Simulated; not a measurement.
# SrGa4, a composed functional: a self-consistent calculation at fixed positions

Program: an electronic-structure code (development build), plane waves with its own PAW datasets. The cell is strained, with displaced atoms. It was generated, and needn't be a real material.

## Input

Lengths are in Å, energies in eV and positions fractional. Keys for the starting density, mixing and convergence are left out.

```yaml
crystal:
  lattice:
    - [-0.062209, 4.417818, -0.072355]
    - [4.560181, -0.062209, 0.039613]
    - [2.201031, 2.265396, -5.358746]
  atoms:
    - { symbol: Sr, position: [0.970145, 0.942051, 0.017398] }
    - { symbol: Ga, position: [0.343665, 0.374865, 0.251921] }
    - { symbol: Ga, position: [0.630313, 0.657457, 0.762762] }
    - { symbol: Ga, position: [0.752111, 0.260563, 0.476896] }
    - { symbol: Ga, position: [0.280011, 0.757017, 0.482698] }
kpoints:
  mp_grid: { grid: [5, 4, 4], shift: [0.5, 0.0, 0.5] }
magnetization:
  spin_polarized: false
scf:
  occupations: { method: fermi_dirac }
  lower_state_search: "off"
hamiltonian:
  pseudopotentials: { kind: paw }
  xc:
    exchange: { pbe: { weight: 1.0, kappa: 1.087, mu: 0.1567 } }
    correlation: pbe
basis:
  ecutwfc: 420
```

## Result

- Free energy: -18530.7180 eV per cell, -3706.1436 eV per atom (its zero depends on the PAW datasets)
- Energy extrapolated to zero smearing: -18530.6976 eV per cell
- Valence electrons: 62
- k-points at the start of the run: 40
- Spin: not polarised

Electrons near each atom are the smooth valence density's integral over a sphere (radii in Å: Sr 1.40, Ga 1.40). The spheres may overlap, only waves up to 11 Å⁻¹ are summed, and the values aren't ionic charges.

| Atom | Electrons |
|---|---|
| Sr 1 | 8.07 |
| Ga 2 | 12.21 |
| Ga 3 | 12.05 |
| Ga 4 | 12.07 |
| Ga 5 | 12.06 |

Long-wave Fourier components of the smooth valence density, as its integral over the cell times exp(-iG·r), in electrons:

| h k l | d, Å | Re | Im |
|---|---|---|---|
| 0 0 1 | 5.340 | -14.4 | -3.73 |
| 0 1 0 | 4.218 | -7.61 | 3.69 |
| 0 1 1 | 4.167 | -10.7 | 4.08 |
| 1 0 1 | 4.127 | -8.48 | -0.04 |
| 1 0 0 | 4.034 | -8.71 | 0.28 |
| 1 -1 0 | 3.215 | 4.63 | 3.43 |
| 1 1 1 | 3.129 | 3.73 | 1.41 |
| 0 1 -1 | 2.829 | 17.5 | 1.11 |
| 1 0 2 | 2.816 | 12.0 | -0.55 |
| 1 -1 1 | 2.799 | 22.1 | 0.33 |
| 0 1 2 | 2.783 | 14.4 | -1.26 |
| 1 0 -1 | 2.728 | 18.0 | 2.58 |
| 1 1 2 | 2.713 | 25.5 | 2.41 |
| 1 -1 -1 | 2.712 | 21.1 | -3.11 |

This state isn't known to be the ground state.
